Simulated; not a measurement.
# Ge2Fe2O6, PBE: a self-consistent calculation at fixed positions

Program: an electronic-structure code (development build), plane waves with its own PAW datasets. The cell is a known structure type with other elements put in, then strained and with its atoms displaced. It was generated, and needn't be a real material.

## Input

Lengths are in Å, energies in eV and positions fractional. Keys for the starting density, mixing and convergence are left out.

```yaml
crystal:
  lattice:
    - [3.131999, 0.002545, 0.005618]
    - [-1.563796, 2.709727, -0.025684]
    - [0.020558, -0.096659, 11.150317]
  atoms:
    - { symbol: Ge, position: [0.020403, 0.080685, 0.999845] }
    - { symbol: Ge, position: [0.990196, 0.969941, 0.497824] }
    - { symbol: Fe, position: [0.689598, 0.285129, 0.246573] }
    - { symbol: Fe, position: [0.319911, 0.696815, 0.741576] }
    - { symbol: O, position: [0.673276, 0.317477, 0.086288] }
    - { symbol: O, position: [0.357637, 0.702716, 0.577335] }
    - { symbol: O, position: [0.655602, 0.280156, 0.41917] }
    - { symbol: O, position: [0.389125, 0.676113, 0.923513] }
    - { symbol: O, position: [0.000417, 0.013248, 0.256385] }
    - { symbol: O, position: [0.015163, 0.022838, 0.751508] }
kpoints:
  mp_grid: { grid: [7, 7, 2], shift: [0.0, 0.5, 0.5] }
magnetization:
  spin_polarized: false
scf:
  occupations: { method: methfessel_paxton, width: 0.0907 }
  lower_state_search: "off"
hamiltonian:
  pseudopotentials: { kind: paw }
  xc: pbe
basis:
  ecutwfc: 420
```

## Result

- Free energy: -20949.2743 eV per cell, -2094.9274 eV per atom (its zero depends on the PAW datasets)
- Energy extrapolated to zero smearing: -20949.2748 eV per cell
- Valence electrons: 96
- k-points at the start of the run: 49
- Spin: not polarised

Electrons near each atom are the smooth valence density's integral over a sphere (radii in Å: Ge 1.40, Fe 1.40, O 0.95). The spheres may overlap, only waves up to 11 Å⁻¹ are summed, and the values aren't ionic charges.

| Atom | Electrons |
|---|---|
| Ge 1 | 13.88 |
| Ge 2 | 13.70 |
| Fe 3 | 17.85 |
| Fe 4 | 17.33 |
| O 5 | 5.81 |
| O 6 | 5.81 |
| O 7 | 5.79 |
| O 8 | 5.77 |
| O 9 | 5.91 |
| O 10 | 5.83 |

Long-wave Fourier components of the smooth valence density, as its integral over the cell times exp(-iG·r), in electrons:

| h k l | d, Å | Re | Im |
|---|---|---|---|
| 0 0 1 | 11.149 | -0.75 | -0.61 |
| 0 0 2 | 5.574 | -3.44 | -1.43 |
| 0 0 3 | 3.716 | 1.22 | -0.39 |
| 0 0 4 | 2.787 | 40.9 | 3.23 |
| 1 0 0 | 2.714 | 7.71 | 0.44 |
| 0 1 0 | 2.711 | 13.6 | -4.08 |
| 1 -1 0 | 2.710 | 0.24 | 5.37 |
| 0 1 -1 | 2.644 | 25.1 | -5.08 |
| 1 -1 1 | 2.640 | -18.6 | 6.43 |
| 1 0 -1 | 2.640 | -26.1 | 0.94 |
| 1 0 1 | 2.634 | 25.7 | -1.60 |
| 1 -1 -1 | 2.626 | 20.7 | 1.81 |
| 0 1 1 | 2.624 | -29.5 | -7.97 |
| 0 1 -2 | 2.454 | 9.98 | -2.21 |

This state isn't known to be the ground state.
